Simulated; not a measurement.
# Bi2Ba4Sb4, r2SCAN: a self-consistent calculation at fixed positions

Program: an electronic-structure code (development build), plane waves with its own PAW datasets. The cell is strained, with displaced atoms. It was generated, and needn't be a real material.

## Input

Lengths are in Å, energies in eV and positions fractional. Keys for the starting density, mixing and convergence are left out.

```yaml
crystal:
  lattice:
    - [2.342826, 3.821503, 4.871929]
    - [4.659194, -7.647781, 0.016543]
    - [2.37978, 3.865891, -4.924325]
  atoms:
    - { symbol: Bi, position: [0.012935, 0.002726, 0.008637] }
    - { symbol: Bi, position: [0.507892, 0.503434, 0.483257] }
    - { symbol: Ba, position: [0.979567, 0.255986, 0.524996] }
    - { symbol: Ba, position: [0.467633, 0.755307, 0.028224] }
    - { symbol: Ba, position: [0.535576, 0.253996, 0.986029] }
    - { symbol: Ba, position: [0.041344, 0.7519, 0.470214] }
    - { symbol: Sb, position: [0.092411, 0.404089, 0.109387] }
    - { symbol: Sb, position: [0.592848, 0.891739, 0.600873] }
    - { symbol: Sb, position: [0.398621, 0.104922, 0.387132] }
    - { symbol: Sb, position: [0.906257, 0.600349, 0.89496] }
kpoints:
  mp_grid: { grid: [3, 3, 3], shift: [0.5, 0.0, 0.0] }
magnetization:
  spin_polarized: false
scf:
  occupations: { method: fermi_dirac }
  lower_state_search: "off"
hamiltonian:
  pseudopotentials: { kind: paw }
  xc: r2scan
basis:
  ecutwfc: 500
```

## Result

- Free energy: -74686.2388 eV per cell, -7468.6239 eV per atom (its zero depends on the PAW datasets)
- Energy extrapolated to zero smearing: -74686.1720 eV per cell
- Valence electrons: 130
- k-points at the start of the run: 14
- Spin: not polarised

Electrons near each atom are the smooth valence density's integral over a sphere (radii in Å: Bi 1.40, Ba 1.40, Sb 1.40). The spheres may overlap, only waves up to 11 Å⁻¹ are summed, and the values aren't ionic charges.

| Atom | Electrons |
|---|---|
| Bi 1 | 12.84 |
| Bi 2 | 12.85 |
| Ba 3 | 7.38 |
| Ba 4 | 7.38 |
| Ba 5 | 7.39 |
| Ba 6 | 7.39 |
| Sb 7 | 13.17 |
| Sb 8 | 13.15 |
| Sb 9 | 13.17 |
| Sb 10 | 13.15 |

Long-wave Fourier components of the smooth valence density, as its integral over the cell times exp(-iG·r), in electrons:

| h k l | d, Å | Re | Im |
|---|---|---|---|
| 0 1 0 | 7.973 | -1.01 | 0.62 |
| 0 0 1 | 6.245 | 0.09 | -3.96 |
| 1 0 0 | 6.178 | 0.37 | -1.69 |
| 0 1 -1 | 6.064 | 7.78 | -0.92 |
| 1 -1 0 | 6.011 | 2.13 | -1.39 |
| 1 0 -1 | 4.898 | 47.2 | -1.37 |
| 1 -1 1 | 4.504 | -2.29 | -2.57 |
| 0 1 1 | 4.243 | -20.4 | -0.47 |
| 1 1 0 | 4.218 | -19.6 | -2.69 |
| 1 -1 -1 | 4.177 | -0.57 | -0.18 |
| 1 1 -1 | 4.170 | -0.32 | 1.70 |
| 0 2 -1 | 4.075 | 2.19 | 1.12 |
| 1 -2 0 | 4.062 | 2.76 | 0.16 |
| 1 0 1 | 4.016 | 12.8 | 0.64 |

This state isn't known to be the ground state.
